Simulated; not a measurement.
# TbGe2Rh2, PBE: a self-consistent calculation at fixed positions

Program: an electronic-structure code (development build), plane waves with its own PAW datasets. The cell is a crystal's, with a point defect. It was generated, and needn't be a real material.

## Input

Lengths are in Å, energies in eV and positions fractional. Keys for the starting density, mixing and convergence are left out.

```yaml
crystal:
  lattice:
    - [-0.000253, 4.064518, -0.013942]
    - [4.067759, -0.000253, -0.014277]
    - [2.051512, 2.049474, -5.049787]
  atoms:
    - { symbol: Tb, position: [0.999546, 0.024998, 0.993243] }
    - { symbol: Ge, position: [0.483536, 0.349219, 0.228126] }
    - { symbol: Ge, position: [0.625096, 0.613701, 0.777098] }
    - { symbol: Rh, position: [0.737808, 0.195022, 0.524518] }
    - { symbol: Rh, position: [0.224083, 0.71216, 0.529462] }
kpoints:
  mp_grid: { grid: [5, 5, 4], shift: [0.5, 0.0, 0.5] }
magnetization:
  spin_polarized: false
scf:
  occupations: { method: fermi_dirac }
  lower_state_search: "off"
hamiltonian:
  pseudopotentials: { kind: paw }
  xc: pbe
basis:
  ecutwfc: 420
```

## Result

- Free energy: -31337.2048 eV per cell, -6267.4410 eV per atom (its zero depends on the PAW datasets)
- Energy extrapolated to zero smearing: -31336.7884 eV per cell
- Valence electrons: 81
- k-points at the start of the run: 50
- Spin: not polarised

Electrons near each atom are the smooth valence density's integral over a sphere (radii in Å: Tb 1.40, Ge 1.40, Rh 1.40). The spheres may overlap, only waves up to 11 Å⁻¹ are summed, and the values aren't ionic charges.

| Atom | Electrons |
|---|---|
| Tb 1 | 16.99 |
| Ge 2 | 13.56 |
| Ge 3 | 13.80 |
| Rh 4 | 16.66 |
| Rh 5 | 16.54 |

Long-wave Fourier components of the smooth valence density, as the integral over the cell of the density times exp(-iG·r), in electrons:

| h k l | d, Å | Re | Im |
|---|---|---|---|
| 0 0 1 | 5.035 | -9.03 | 5.44 |
| 0 1 1 | 3.781 | -6.28 | -3.61 |
| 1 0 1 | 3.778 | 1.43 | 4.96 |
| 0 1 0 | 3.763 | 0.17 | -3.46 |
| 1 0 0 | 3.760 | -3.82 | 6.75 |
| 1 -1 0 | 2.875 | 6.47 | -2.42 |
| 1 1 1 | 2.875 | 9.26 | -10.7 |
| 0 1 2 | 2.598 | 19.3 | -0.24 |
| 1 0 2 | 2.597 | 22.5 | -3.84 |
| 0 1 -1 | 2.580 | 20.3 | -0.89 |
| 1 0 -1 | 2.580 | 13.9 | -2.30 |
| 0 0 2 | 2.518 | 10.3 | -4.64 |
| 1 1 2 | 2.507 | 28.1 | 0.58 |
| 1 -1 -1 | 2.497 | 35.6 | -2.66 |

This state isn't known to be the ground state. Spin polarisation was switched off, and a magnetic state may lie much lower.
